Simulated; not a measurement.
# Ru3Ca, PBE: a self-consistent calculation at fixed positions

Program: an electronic-structure code (development build), plane waves with its own PAW datasets. The cell is a known structure type with other elements put in, at an estimated volume. It was generated, and needn't be a real material.

## Input

Lengths are in Å, energies in eV and positions fractional. Keys for the starting density, mixing and convergence are left out.

```yaml
crystal:
  lattice:
    - [4.091694, 0.0, 0.0]
    - [0.0, 4.091694, 0.0]
    - [0.0, 0.0, 4.091694]
  atoms:
    - { symbol: Ru, position: [0.0, 0.5, 0.5] }
    - { symbol: Ru, position: [0.5, 0.0, 0.5] }
    - { symbol: Ru, position: [0.5, 0.5, 0.0] }
    - { symbol: Ca, position: [0.0, 0.0, 0.0] }
kpoints:
  mp_grid: { grid: [5, 5, 5], shift: [0.0, 0.0, 0.0] }
magnetization:
  spin_polarized: false
scf:
  occupations: { method: gaussian, width: 0.0399 }
  lower_state_search: "off"
hamiltonian:
  pseudopotentials: { kind: paw }
  xc: pbe
basis:
  ecutwfc: 420
```

## Result

- Free energy: -19450.1140 eV per cell, -4862.5285 eV per atom (its zero depends on the PAW datasets)
- Energy extrapolated to zero smearing: -19450.1089 eV per cell
- Valence electrons: 58
- k-points at the start of the run: 10
- Spin: not polarised

Electrons near each atom are the smooth valence density's integral over a sphere (radii in Å: Ru 1.40, Ca 1.40). The spheres may overlap, only waves up to 11 Å⁻¹ are summed, and the values aren't ionic charges.

| Atom | Electrons |
|---|---|
| Ru 1 | 14.96 |
| Ru 2 | 14.96 |
| Ru 3 | 14.96 |
| Ca 4 | 8.91 |

Long-wave Fourier components of the smooth valence density, as its integral over the cell times exp(-iG·r), in electrons:

| h k l | d, Å | Re | Im |
|---|---|---|---|
| 0 0 1 | 4.092 | -4.89 | 0.00 |
| 0 1 0 | 4.092 | -4.89 | 0.00 |
| 1 0 0 | 4.092 | -4.89 | 0.00 |
| 0 1 1 | 2.893 | -3.82 | 0.00 |
| 0 1 -1 | 2.893 | -3.82 | 0.00 |
| 1 0 1 | 2.893 | -3.82 | 0.00 |
| 1 0 -1 | 2.893 | -3.82 | 0.00 |
| 1 1 0 | 2.893 | -3.82 | 0.00 |
| 1 -1 0 | 2.893 | -3.82 | 0.00 |
| 1 1 1 | 2.362 | 26.6 | 0.00 |
| 1 1 -1 | 2.362 | 26.6 | 0.00 |
| 1 -1 1 | 2.362 | 26.6 | 0.00 |
| 1 -1 -1 | 2.362 | 26.6 | 0.00 |
| 0 0 2 | 2.046 | 21.6 | 0.00 |

This state isn't known to be the ground state.
